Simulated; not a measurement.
# C2NH4, LC-ωPBE: a self-consistent calculation at fixed positions

Program: an electronic-structure code (development build), plane waves with its own PAW datasets. The system is an isolated atom, molecule or cluster in a periodic box.

## Input

Lengths are in Å, energies in eV and positions fractional. Keys for the starting density, mixing and convergence are left out.

```yaml
crystal:
  lattice:
    - [10.596767, 0.0, 0.0]
    - [0.0, 10.491876, 0.0]
    - [0.0, 0.0, 11.518749]
  atoms:
    - { symbol: C, position: [0.436188923, 0.471108995, 0.599840826], spin: 1.0 }
    - { symbol: C, position: [0.46059673, 0.525059361, 0.497362402] }
    - { symbol: "N", position: [0.583728073, 0.522592092, 0.444527896] }
    - { symbol: H, position: [0.517894706, 0.423130038, 0.641684568] }
    - { symbol: H, position: [0.386387869, 0.576869962, 0.462424049] }
    - { symbol: H, position: [0.572418304, 0.543957094, 0.358315432] }
    - { symbol: H, position: [0.613612131, 0.429729878, 0.446043829] }
kpoints:
  mp_grid: { grid: [1, 1, 1], shift: [0, 0, 0] }
magnetization:
  spin_polarized: true
scf:
  occupations: { method: gaussian, width: 0.0156 }
hamiltonian:
  pseudopotentials: { kind: paw }
  xc: lc_wpbe
basis:
  ecutwfc: 420
```

## Result

- Free energy: -948.6721 eV per cell, -135.5246 eV per atom (its zero depends on the PAW datasets)
- Valence electrons: 17
- k-points at the start of the run: 1
- Spin: collinear
- Total spin moment of the cell: about 1.0 μB

Electrons near each atom are the smooth valence density's integral over a sphere (radii in Å: C 1.06, N 1.02, H 0.66). The spheres may overlap, only waves up to 11 Å⁻¹ are summed, and the values aren't ionic charges. The spin moments are the program's own, from other spheres that don't overlap.

| Atom | Electrons | Spin moment, μB |
|---|---|---|
| C 1 | 4.16 | 0.21 |
| C 2 | 4.77 | -0.03 |
| N 3 | 5.47 | 0.01 |
| H 4 | 0.83 | 0.02 |
| H 5 | 0.94 | 0.01 |
| H 6 | 0.95 | 0.00 |
| H 7 | 0.95 | 0.00 |

Long-wave Fourier components of the smooth valence density, as its integral over the cell times exp(-iG·r), in electrons:

| h k l | d, Å | Re | Im |
|---|---|---|---|
| 0 0 1 | 11.519 | -14.7 | 0.14 |
| 1 0 0 | 10.597 | -14.6 | 0.49 |
| 0 1 0 | 10.492 | -15.8 | 0.52 |
| 1 0 1 | 7.799 | 14.6 | -0.81 |
| 1 0 -1 | 7.799 | 10.6 | -0.14 |
| 0 1 1 | 7.757 | 14.7 | -0.74 |
| 0 1 -1 | 7.757 | 12.6 | -0.60 |
| 1 1 0 | 7.456 | 13.5 | -0.90 |
| 1 -1 0 | 7.456 | 13.8 | -0.12 |
| 1 1 1 | 6.259 | -14.5 | 1.23 |
| 1 1 -1 | 6.259 | -8.89 | 0.84 |
| 1 -1 1 | 6.259 | -12.7 | 0.26 |
| 1 -1 -1 | 6.259 | -10.9 | -0.35 |
| 0 0 2 | 5.759 | 9.17 | 0.53 |

This state isn't known to be the ground state.
